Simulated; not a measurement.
# Pd2Si2Th, r2SCAN: a self-consistent calculation at fixed positions

Program: an electronic-structure code (development build), plane waves with its own PAW datasets. The cell is strained, with displaced atoms. It was generated, and needn't be a real material.

## Input

Lengths are in Å, energies in eV and positions fractional. Keys for the starting density, mixing and convergence are left out.

```yaml
crystal:
  lattice:
    - [0.015075, 4.131583, 0.038897]
    - [4.369157, 0.015075, -0.025473]
    - [2.222292, 2.02725, -4.971226]
  atoms:
    - { symbol: Pd, position: [0.803788, 0.231317, 0.496598] }
    - { symbol: Pd, position: [0.216265, 0.763898, 0.502977] }
    - { symbol: Si, position: [0.376599, 0.35901, 0.267245] }
    - { symbol: Si, position: [0.637664, 0.609473, 0.753545] }
    - { symbol: Th, position: [0.985843, 0.020888, 0.968191] }
kpoints:
  mp_grid: { grid: [5, 5, 4], shift: [0.5, 0.0, 0.0] }
magnetization:
  spin_polarized: false
scf:
  occupations: { method: cold, width: 0.2107 }
  lower_state_search: "off"
hamiltonian:
  pseudopotentials: { kind: paw }
  xc: r2scan
basis:
  ecutwfc: 500
```

## Result

- Free energy: -28498.1248 eV per cell, -5699.6250 eV per atom (its zero depends on the PAW datasets)
- Energy extrapolated to zero smearing: -28498.1270 eV per cell
- Valence electrons: 56
- k-points at the start of the run: 51
- Spin: not polarised

Electrons near each atom are the smooth valence density's integral over a sphere (radii in Å: Pd 1.40, Si 1.40, Th 1.40). The spheres may overlap, only waves up to 11 Å⁻¹ are summed, and the values aren't ionic charges.

| Atom | Electrons |
|---|---|
| Pd 1 | 17.74 |
| Pd 2 | 17.71 |
| Si 3 | 3.77 |
| Si 4 | 3.71 |
| Th 5 | 8.48 |

Long-wave Fourier components of the smooth valence density, as its integral over the cell times exp(-iG·r), in electrons:

| h k l | d, Å | Re | Im |
|---|---|---|---|
| 0 0 1 | 4.977 | -23.2 | 1.51 |
| 0 1 1 | 4.018 | -0.10 | 0.25 |
| 0 1 0 | 3.983 | 6.01 | -1.04 |
| 1 0 0 | 3.841 | 10.6 | 0.18 |
| 1 0 1 | 3.790 | -4.07 | 2.35 |
| 1 1 1 | 3.013 | -17.3 | 1.67 |
| 1 -1 0 | 2.991 | -15.9 | 2.19 |
| 0 1 2 | 2.658 | 6.78 | 0.76 |
| 0 1 -1 | 2.627 | 1.84 | -0.76 |
| 1 0 -1 | 2.611 | -2.34 | 0.10 |
| 1 -1 -1 | 2.588 | 21.3 | -1.44 |
| 1 1 0 | 2.583 | 22.6 | -1.10 |
| 1 1 2 | 2.571 | 22.4 | -0.03 |
| 1 0 2 | 2.563 | 7.77 | 0.75 |

This state isn't known to be the ground state.
